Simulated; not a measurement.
# MoKP2S7, r2SCAN: a self-consistent calculation at fixed positions

Program: an electronic-structure code (development build), plane waves with its own PAW datasets. The cell is a known structure type with other elements put in, at an estimated volume. It was generated, and needn't be a real material.

## Input

Lengths are in Å, energies in eV and positions fractional. Keys for the starting density, mixing and convergence are left out.

```yaml
crystal:
  lattice:
    - [4.33023861, 4.87450609, 0.0]
    - [4.33023861, -4.87450609, 0.0]
    - [0.89043869, 0.0, -6.35110827]
  atoms:
    - { symbol: Mo, position: [0.5, 0.5, 0.0] }
    - { symbol: K, position: [0.0962, 0.9038, 0.5] }
    - { symbol: P, position: [0.0484, 0.3548, 0.9204] }
    - { symbol: P, position: [0.6452, 0.9516, 0.0796] }
    - { symbol: S, position: [0.8191, 0.4725, 0.769] }
    - { symbol: S, position: [0.5275, 0.1809, 0.231] }
    - { symbol: S, position: [0.5124, 0.8556, 0.8219] }
    - { symbol: S, position: [0.1444, 0.4876, 0.1781] }
    - { symbol: S, position: [0.3128, 0.3676, 0.7164] }
    - { symbol: S, position: [0.6324, 0.6872, 0.2836] }
    - { symbol: S, position: [0.9772, 0.0228, 0.0] }
kpoints:
  mp_grid: { grid: [3, 3, 3], shift: [0.5, 0.5, 0.0] }
magnetization:
  spin_polarized: false
scf:
  occupations: { method: fermi_dirac }
  lower_state_search: "off"
hamiltonian:
  pseudopotentials: { kind: paw }
  xc: r2scan
basis:
  ecutwfc: 500
```

## Result

- Free energy: -14375.0322 eV per cell, -1306.8211 eV per atom (its zero depends on the PAW datasets)
- Energy extrapolated to zero smearing: -14374.9351 eV per cell
- Valence electrons: 75
- k-points at the start of the run: 10
- Spin: not polarised

Electrons near each atom are the smooth valence density's integral over a sphere (radii in Å: Mo 1.40, K 1.40, P 1.39, S 1.32). The spheres may overlap, only waves up to 11 Å⁻¹ are summed, and the values aren't ionic charges.

| Atom | Electrons |
|---|---|
| Mo 1 | 12.64 |
| K 2 | 7.79 |
| P 3 | 5.45 |
| P 4 | 5.45 |
| S 5 | 5.49 |
| S 6 | 5.49 |
| S 7 | 5.47 |
| S 8 | 5.47 |
| S 9 | 5.48 |
| S 10 | 5.48 |
| S 11 | 5.46 |

Long-wave Fourier components of the smooth valence density, as its integral over the cell times exp(-iG·r), in electrons:

| h k l | d, Å | Re | Im |
|---|---|---|---|
| 0 1 0 | 6.439 | -9.62 | 0.76 |
| 1 0 0 | 6.439 | -9.62 | -0.76 |
| 0 0 1 | 6.351 | 19.6 | 0.00 |
| 1 -1 0 | 4.875 | 13.6 | 3.89 |
| 0 1 1 | 4.778 | -9.03 | -8.49 |
| 1 0 1 | 4.778 | -9.03 | 8.49 |
| 0 1 -1 | 4.303 | -12.7 | -1.73 |
| 1 0 -1 | 4.303 | -12.7 | 1.73 |
| 1 1 0 | 4.288 | 4.84 | 0.00 |
| 1 -1 1 | 3.867 | 5.67 | 12.1 |
| 1 -1 -1 | 3.867 | 5.67 | 12.1 |
| 1 1 1 | 3.808 | 8.32 | 0.00 |
| 1 1 -1 | 3.345 | -3.72 | 0.00 |
| 0 2 0 | 3.220 | 14.6 | 9.86 |

This state isn't known to be the ground state.
